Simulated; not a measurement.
# IO3Na, PBE0: a self-consistent calculation at fixed positions

Program: an electronic-structure code (development build), plane waves with its own PAW datasets. The cell is a known structure type with other elements put in, at an estimated volume. It was generated, and needn't be a real material.

## Input

Lengths are in Å, energies in eV and positions fractional. Keys for the starting density, mixing and convergence are left out.

```yaml
crystal:
  lattice:
    - [2.985747, 1.723817, 2.488028]
    - [-2.985747, 1.723817, 2.488028]
    - [0.0, -3.447643, 2.488028]
  atoms:
    - { symbol: I, position: [0.5, 0.5, 0.5] }
    - { symbol: O, position: [0.5442, 0.1072, 0.5442] }
    - { symbol: O, position: [0.5442, 0.5442, 0.1072] }
    - { symbol: O, position: [0.1072, 0.5442, 0.5442] }
    - { symbol: Na, position: [0.0093, 0.0093, 0.0093] }
kpoints:
  mp_grid: { grid: [3, 3, 3], shift: [0, 0, 0] }
magnetization:
  spin_polarized: false
scf:
  occupations: { method: fermi_dirac }
hamiltonian:
  pseudopotentials: { kind: paw }
  xc: pbe0
basis:
  ecutwfc: 420
```

## Result

The hybrid ran on the mesh above. Its free energy and density were then corrected to a 4×4×4 mesh, by adding the change that a PBE run showed between the two meshes.

- Free energy: -10700.0134 eV per cell, -2140.0027 eV per atom (its zero depends on the PAW datasets)
- Valence electrons: 44
- k-points at the start of the run: 6
- Spin: not polarised

Electrons near each atom are the smooth valence density's integral over a sphere (radii in Å: I 1.40, O 0.95, Na 1.40). The spheres may overlap, only waves up to 11 Å⁻¹ are summed, and the values aren't ionic charges.

| Atom | Electrons |
|---|---|
| I 1 | 17.26 |
| O 2 | 5.94 |
| O 3 | 5.94 |
| O 4 | 5.94 |
| Na 5 | 8.08 |

Long-wave Fourier components of the smooth valence density, as its integral over the cell times exp(-iG·r), in electrons:

| h k l | d, Å | Re | Im |
|---|---|---|---|
| 0 0 1 | 4.251 | -11.1 | -0.73 |
| 1 0 0 | 4.251 | -11.1 | -0.73 |
| 0 1 0 | 4.251 | -11.1 | -0.73 |
| 1 0 1 | 3.026 | 15.1 | 4.19 |
| 0 1 1 | 3.026 | 15.1 | 4.19 |
| 1 1 0 | 3.026 | 15.1 | 4.19 |
| 0 1 -1 | 2.986 | 12.6 | 0.00 |
| 1 0 -1 | 2.986 | 12.6 | 0.00 |
| 1 -1 0 | 2.986 | 12.6 | 0.00 |
| 1 1 1 | 2.488 | 1.67 | -12.1 |
| 1 -1 1 | 2.443 | 7.67 | -4.66 |
| 1 -1 -1 | 2.443 | 7.67 | 4.66 |
| 1 1 -1 | 2.443 | 7.67 | -4.66 |
| 0 0 2 | 2.125 | 18.9 | -7.59 |

This state isn't known to be the ground state.
